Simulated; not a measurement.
# UCO5, a composed functional: a self-consistent calculation at fixed positions

Program: an electronic-structure code (development build), plane waves with its own PAW datasets. The cell matches entry 9004535 of the Crystallography Open Database, at 1.000 times its volume per atom.

## Input

Lengths are in Å, energies in eV and positions fractional. Keys for the starting density, mixing and convergence are left out.

```yaml
crystal:
  lattice:
    - [-2.42, 4.6365, 2.149]
    - [2.42, -4.6365, 2.149]
    - [2.42, 4.6365, -2.149]
  atoms:
    - { symbol: U, position: [0.0, 0.0, 0.0] }
    - { symbol: C, position: [0.3864, 0.8864, 0.5] }
    - { symbol: O, position: [0.8071, 0.9951, 0.812] }
    - { symbol: O, position: [0.1831, 0.9951, 0.188] }
    - { symbol: O, position: [0.5066, 0.7704, 0.2638] }
    - { symbol: O, position: [0.5066, 0.2428, 0.7362] }
    - { symbol: O, position: [0.0795, 0.5795, 0.5] }
kpoints:
  mp_grid: { grid: [5, 6, 4], shift: [0.0, 0.5, 0.0] }
magnetization:
  spin_polarized: true
scf:
  occupations: { method: fermi_dirac, width: 0.1104 }
hamiltonian:
  pseudopotentials: { kind: paw }
  xc:
    exchange: { pbe: { weight: 1.0, kappa: 0.541, mu: 0.2406 } }
    correlation: pbe
basis:
  ecutwfc: 420
```

## Result

- Free energy: -17204.3788 eV per cell, -2457.7684 eV per atom (its zero depends on the PAW datasets)
- Energy extrapolated to zero smearing: -17204.3788 eV per cell
- Valence electrons: 48
- k-points at the start of the run: 60
- Spin: collinear, with every site's spin moment under 0.01 μB

Electrons near each atom are the smooth valence density's integral over a sphere (radii in Å: U 1.40, C 1.06, O 0.95). The spheres may overlap, only waves up to 11 Å⁻¹ are summed, and the values aren't ionic charges.

| Atom | Electrons |
|---|---|
| U 1 | 12.26 |
| C 2 | 6.10 |
| O 3 | 5.87 |
| O 4 | 5.87 |
| O 5 | 6.01 |
| O 6 | 6.01 |
| O 7 | 5.94 |

Long-wave Fourier components of the smooth valence density, as the integral over the cell of the density times exp(-iG·r), in electrons:

| h k l | d, Å | Re | Im |
|---|---|---|---|
| 1 -1 1 | 4.636 | 20.1 | 0.00 |
| 0 0 1 | 4.291 | 3.52 | 0.00 |
| 1 -1 0 | 4.291 | 3.52 | 0.00 |
| 0 1 -1 | 3.900 | 3.97 | -3.55 |
| 1 0 0 | 3.900 | 3.97 | -3.55 |
| 0 1 0 | 3.214 | 13.6 | 3.83 |
| 1 0 -1 | 3.214 | 13.6 | 3.83 |
| 0 1 -2 | 2.641 | -3.01 | 2.85 |
| 1 0 1 | 2.641 | -3.01 | 2.85 |
| 1 -2 1 | 2.641 | -3.01 | -2.85 |
| 2 -1 0 | 2.641 | -3.01 | 2.85 |
| 1 -1 2 | 2.605 | -9.73 | 0.00 |
| 2 -2 1 | 2.605 | -9.73 | 0.00 |
| 1 -2 2 | 2.509 | -8.99 | 2.87 |

This state isn't known to be the ground state. An open f shell has many self-consistent states, and a run often ends in a higher one.
